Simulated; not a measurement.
# Re4Cu2Y2, a composed functional: a self-consistent calculation at fixed positions

Program: an electronic-structure code (development build), plane waves with its own PAW datasets. The cell is a known structure type with other elements put in, at an estimated volume. It was generated, and needn't be a real material.

## Input

Lengths are in Å, energies in eV and positions fractional. Keys for the starting density, mixing and convergence are left out.

```yaml
crystal:
  lattice:
    - [2.58604, 2.613957, 0.0]
    - [2.58604, -2.613957, 0.0]
    - [0.0, 0.0, -9.477666]
  atoms:
    - { symbol: Re, position: [0.25, 0.25, 0.0] }
    - { symbol: Re, position: [0.75, 0.75, 0.0] }
    - { symbol: Cu, position: [0.25, 0.25, 0.5] }
    - { symbol: Cu, position: [0.75, 0.75, 0.5] }
    - { symbol: "Y", position: [0.25, 0.75, 0.76584] }
    - { symbol: "Y", position: [0.75, 0.25, 0.23416] }
    - { symbol: Re, position: [0.25, 0.75, 0.3414] }
    - { symbol: Re, position: [0.75, 0.25, 0.6586] }
kpoints:
  mp_grid: { grid: [5, 5, 2], shift: [0.0, 0.0, 0.0] }
magnetization:
  spin_polarized: false
scf:
  occupations: { method: gaussian, width: 0.2307 }
  lower_state_search: "off"
hamiltonian:
  pseudopotentials: { kind: paw }
  xc: { exchange: r2scan, correlation: pbe }
basis:
  ecutwfc: 500
```

## Result

- Free energy: -64485.0476 eV per cell, -8060.6310 eV per atom (its zero depends on the PAW datasets)
- Energy extrapolated to zero smearing: -64484.9001 eV per cell
- Valence electrons: 120
- k-points at the start of the run: 18
- Spin: not polarised

Electrons near each atom are the smooth valence density's integral over a sphere (radii in Å: Re 1.40, Cu 1.40, Y 1.40). The spheres may overlap, only waves up to 11 Å⁻¹ are summed, and the values aren't ionic charges.

| Atom | Electrons |
|---|---|
| Re 1 | 13.88 |
| Re 2 | 13.88 |
| Cu 3 | 19.50 |
| Cu 4 | 19.50 |
| Y 5 | 9.39 |
| Y 6 | 9.39 |
| Re 7 | 13.96 |
| Re 8 | 13.96 |

Long-wave Fourier components of the smooth valence density, as its integral over the cell times exp(-iG·r), in electrons:

| h k l | d, Å | Re | Im |
|---|---|---|---|
| 0 0 1 | 9.478 | -22.0 | 0.00 |
| 0 0 2 | 4.739 | 31.9 | 0.00 |
| 0 1 1 | 3.428 | 3.56 | 0.00 |
| 0 1 -1 | 3.428 | -3.56 | 0.00 |
| 1 0 1 | 3.428 | -3.56 | 0.00 |
| 1 0 -1 | 3.428 | 3.56 | 0.00 |
| 0 0 3 | 3.159 | 1.58 | 0.00 |
| 0 1 2 | 2.905 | -16.6 | 0.00 |
| 0 1 -2 | 2.905 | 16.6 | 0.00 |
| 1 0 2 | 2.905 | 16.6 | 0.00 |
| 1 0 -2 | 2.905 | -16.6 | 0.00 |
| 1 -1 0 | 2.614 | 18.4 | 0.00 |
| 1 1 0 | 2.586 | -18.4 | 0.00 |
| 1 -1 1 | 2.520 | -6.93 | 0.00 |

This state isn't known to be the ground state.
